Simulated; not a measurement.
# Sr2Br8La2, r2SCAN: a self-consistent calculation at fixed positions

Program: an electronic-structure code (development build), plane waves with its own PAW datasets. The cell is a known structure type with other elements put in, then strained and with its atoms displaced. It was generated, and needn't be a real material.

## Input

Lengths are in Å, energies in eV and positions fractional. Keys for the starting density, mixing and convergence are left out.

```yaml
crystal:
  lattice:
    - [-1.501704, -0.035601, 7.7502]
    - [6.842465, -0.011711, 0.021819]
    - [2.658665, 6.814615, 3.852476]
  atoms:
    - { symbol: Sr, position: [0.349107, 0.618286, 0.270544] }
    - { symbol: Sr, position: [0.638594, 0.393765, 0.726988] }
    - { symbol: Br, position: [0.365408, 0.667359, 0.86573] }
    - { symbol: Br, position: [0.765796, 0.992024, 0.880324] }
    - { symbol: Br, position: [0.613562, 0.341633, 0.124748] }
    - { symbol: Br, position: [0.2376, 0.00398, 0.143453] }
    - { symbol: Br, position: [0.929309, 0.325009, 0.357035] }
    - { symbol: Br, position: [0.683598, 0.813999, 0.368154] }
    - { symbol: Br, position: [0.053622, 0.630011, 0.650047] }
    - { symbol: Br, position: [0.311041, 0.227568, 0.643097] }
    - { symbol: La, position: [0.004968, 0.753868, 0.990002] }
    - { symbol: La, position: [0.01886, 0.262668, 0.001474] }
kpoints:
  mp_grid: { grid: [3, 3, 3], shift: [0.5, 0.0, 0.0] }
magnetization:
  spin_polarized: false
scf:
  occupations: { method: methfessel_paxton, width: 0.0959 }
  lower_state_search: "off"
hamiltonian:
  pseudopotentials: { kind: paw }
  xc: r2scan
basis:
  ecutwfc: 500
```

## Result

- Free energy: -42008.8076 eV per cell, -3500.7340 eV per atom (its zero depends on the PAW datasets)
- Energy extrapolated to zero smearing: -42008.8076 eV per cell
- Valence electrons: 98
- k-points at the start of the run: 14
- Spin: not polarised

Electrons near each atom are the smooth valence density's integral over a sphere (radii in Å: Sr 1.40, Br 1.40, La 1.40). The spheres may overlap, only waves up to 11 Å⁻¹ are summed, and the values aren't ionic charges.

| Atom | Electrons |
|---|---|
| Sr 1 | 7.96 |
| Sr 2 | 7.96 |
| Br 3 | 6.21 |
| Br 4 | 6.19 |
| Br 5 | 6.16 |
| Br 6 | 6.20 |
| Br 7 | 6.17 |
| Br 8 | 6.13 |
| Br 9 | 6.19 |
| Br 10 | 6.17 |
| La 11 | 8.28 |
| La 12 | 8.30 |

Long-wave Fourier components of the smooth valence density, as its integral over the cell times exp(-iG·r), in electrons:

| h k l | d, Å | Re | Im |
|---|---|---|---|
| 0 0 1 | 6.838 | 16.5 | 0.48 |
| 1 0 0 | 6.774 | 6.33 | -1.70 |
| 1 0 1 | 6.718 | 6.62 | -0.93 |
| 0 1 0 | 6.045 | -10.2 | -0.55 |
| 0 1 1 | 6.020 | 9.52 | -2.29 |
| 1 -1 0 | 5.627 | -2.27 | 1.78 |
| 1 1 1 | 4.665 | -0.05 | -0.69 |
| 1 -1 -1 | 4.351 | -8.40 | -1.87 |
| 1 -1 1 | 4.339 | 7.68 | -0.31 |
| 1 0 -1 | 3.947 | 9.27 | -1.57 |
| 1 0 2 | 3.913 | 6.69 | 2.74 |
| 2 0 1 | 3.877 | 10.7 | -0.72 |
| 1 1 0 | 3.871 | 9.19 | 1.00 |
| 1 1 2 | 3.837 | -9.40 | 2.04 |

This state isn't known to be the ground state.
